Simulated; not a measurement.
# Pd4Sb4Te4, r2SCAN: a self-consistent calculation at fixed positions

Program: an electronic-structure code (development build), plane waves with its own PAW datasets. The cell matches entry 9012265 of the Crystallography Open Database, at 0.986 times its volume per atom.

## Input

Lengths are in Å, energies in eV and positions fractional. Keys for the starting density, mixing and convergence are left out.

```yaml
crystal:
  lattice:
    - [6.505543, 0.0, 0.0]
    - [0.0, 6.505543, 0.0]
    - [0.0, 0.0, 6.505543]
  atoms:
    - { symbol: Pd, position: [0.99802, 0.99802, 0.99802] }
    - { symbol: Pd, position: [0.50198, 0.00198, 0.49802] }
    - { symbol: Pd, position: [0.49802, 0.50198, 0.00198] }
    - { symbol: Pd, position: [0.00198, 0.49802, 0.50198] }
    - { symbol: Sb, position: [0.62709, 0.62709, 0.62709] }
    - { symbol: Sb, position: [0.87291, 0.37291, 0.12709] }
    - { symbol: Sb, position: [0.12709, 0.87291, 0.37291] }
    - { symbol: Sb, position: [0.37291, 0.12709, 0.87291] }
    - { symbol: Te, position: [0.37278, 0.37278, 0.37278] }
    - { symbol: Te, position: [0.12722, 0.62722, 0.87278] }
    - { symbol: Te, position: [0.87278, 0.12722, 0.62722] }
    - { symbol: Te, position: [0.62722, 0.87278, 0.12722] }
kpoints:
  mp_grid: { grid: [3, 3, 3], shift: [0.0, 0.0, 0.0] }
magnetization:
  spin_polarized: false
scf:
  occupations: { method: fermi_dirac }
  lower_state_search: "off"
hamiltonian:
  pseudopotentials: { kind: paw }
  xc: r2scan
basis:
  ecutwfc: 500
```

## Result

- Free energy: -81922.9545 eV per cell, -6826.9129 eV per atom (its zero depends on the PAW datasets)
- Energy extrapolated to zero smearing: -81922.8598 eV per cell
- Valence electrons: 196
- k-points at the start of the run: 4
- Spin: not polarised

Electrons near each atom are the smooth valence density's integral over a sphere (radii in Å: Pd 1.40, Sb 1.40, Te 1.40). The spheres may overlap, only waves up to 11 Å⁻¹ are summed, and the values aren't ionic charges.

| Atom | Electrons |
|---|---|
| Pd 1 | 17.50 |
| Pd 2 | 17.50 |
| Pd 3 | 17.50 |
| Pd 4 | 17.50 |
| Sb 5 | 13.07 |
| Sb 6 | 13.07 |
| Sb 7 | 13.07 |
| Sb 8 | 13.07 |
| Te 9 | 14.17 |
| Te 10 | 14.17 |
| Te 11 | 14.17 |
| Te 12 | 14.17 |

Long-wave Fourier components of the smooth valence density, as its integral over the cell times exp(-iG·r), in electrons:

| h k l | d, Å | Re | Im |
|---|---|---|---|
| 0 1 1 | 4.600 | 0.00 | 2.29 |
| 0 1 -1 | 4.600 | 0.00 | 2.29 |
| 1 0 1 | 4.600 | 0.00 | 2.29 |
| 1 0 -1 | 4.600 | 0.00 | -2.29 |
| 1 1 0 | 4.600 | 0.00 | 2.29 |
| 1 -1 0 | 4.600 | 0.00 | 2.29 |
| 1 1 1 | 3.756 | 25.0 | 1.09 |
| 1 1 -1 | 3.756 | 25.0 | -1.09 |
| 1 -1 1 | 3.756 | 25.0 | -1.09 |
| 1 -1 -1 | 3.756 | 25.0 | 1.09 |
| 0 0 2 | 3.253 | 47.5 | 0.00 |
| 0 2 0 | 3.253 | 47.5 | 0.00 |
| 2 0 0 | 3.253 | 47.5 | 0.00 |
| 0 1 2 | 2.909 | 0.00 | -0.34 |

This state isn't known to be the ground state.
